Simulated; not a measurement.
# Br2O4Sr2Zr2, PBE: a self-consistent calculation at fixed positions

Program: an electronic-structure code (development build), plane waves with its own PAW datasets. The cell is a known structure type with other elements put in, at an estimated volume. It was generated, and needn't be a real material.

## Input

Lengths are in Å, energies in eV and positions fractional. Keys for the starting density, mixing and convergence are left out.

```yaml
crystal:
  lattice:
    - [5.355858, 0.0, 0.0]
    - [2.677929, -6.172056, 0.0]
    - [0.0, 0.0, -5.231819]
  atoms:
    - { symbol: Br, position: [0.7445, 0.511, 0.75] }
    - { symbol: Br, position: [0.2555, 0.489, 0.25] }
    - { symbol: O, position: [0.247, 0.0, 0.0] }
    - { symbol: O, position: [0.753, 0.0, 0.5] }
    - { symbol: O, position: [0.753, 0.0, 0.0] }
    - { symbol: O, position: [0.247, 0.0, 0.5] }
    - { symbol: Sr, position: [0.405, 0.19, 0.75] }
    - { symbol: Sr, position: [0.595, 0.81, 0.25] }
    - { symbol: Zr, position: [0.0739, 0.8522, 0.75] }
    - { symbol: Zr, position: [0.9261, 0.1478, 0.25] }
kpoints:
  mp_grid: { grid: [4, 3, 4], shift: [0.5, 0.0, 0.0] }
magnetization:
  spin_polarized: false
scf:
  occupations: { method: fermi_dirac }
  lower_state_search: "off"
hamiltonian:
  pseudopotentials: { kind: paw }
  xc: pbe
basis:
  ecutwfc: 420
```

## Result

- Free energy: -23305.2464 eV per cell, -2330.5246 eV per atom (its zero depends on the PAW datasets)
- Energy extrapolated to zero smearing: -23305.1572 eV per cell
- Valence electrons: 82
- k-points at the start of the run: 18
- Spin: not polarised

Electrons near each atom are the smooth valence density's integral over a sphere (radii in Å: Br 1.40, O 0.95, Sr 1.40, Zr 1.40). The spheres may overlap, only waves up to 11 Å⁻¹ are summed, and the values aren't ionic charges.

| Atom | Electrons |
|---|---|
| Br 1 | 6.11 |
| Br 2 | 6.11 |
| O 3 | 5.83 |
| O 4 | 5.83 |
| O 5 | 5.83 |
| O 6 | 5.83 |
| Sr 7 | 8.48 |
| Sr 8 | 8.48 |
| Zr 9 | 10.39 |
| Zr 10 | 10.39 |

Long-wave Fourier components of the smooth valence density, as its integral over the cell times exp(-iG·r), in electrons:

| h k l | d, Å | Re | Im |
|---|---|---|---|
| 0 1 0 | 6.172 | 28.9 | 0.00 |
| 1 0 0 | 4.913 | 3.89 | 0.00 |
| 1 1 0 | 4.913 | 3.89 | 0.00 |
| 0 1 1 | 3.991 | -1.21 | 0.00 |
| 0 1 -1 | 3.991 | 1.21 | 0.00 |
| 1 0 1 | 3.582 | 5.23 | 0.00 |
| 1 0 -1 | 3.582 | -5.23 | 0.00 |
| 1 1 1 | 3.582 | -5.23 | 0.00 |
| 1 1 -1 | 3.582 | 5.23 | 0.00 |
| 1 2 0 | 3.263 | 5.71 | 0.00 |
| 1 -1 0 | 3.263 | 5.71 | 0.00 |
| 0 2 0 | 3.086 | 14.4 | 0.00 |
| 1 2 1 | 2.769 | -23.6 | 0.00 |
| 1 2 -1 | 2.769 | 23.6 | 0.00 |

This state isn't known to be the ground state.
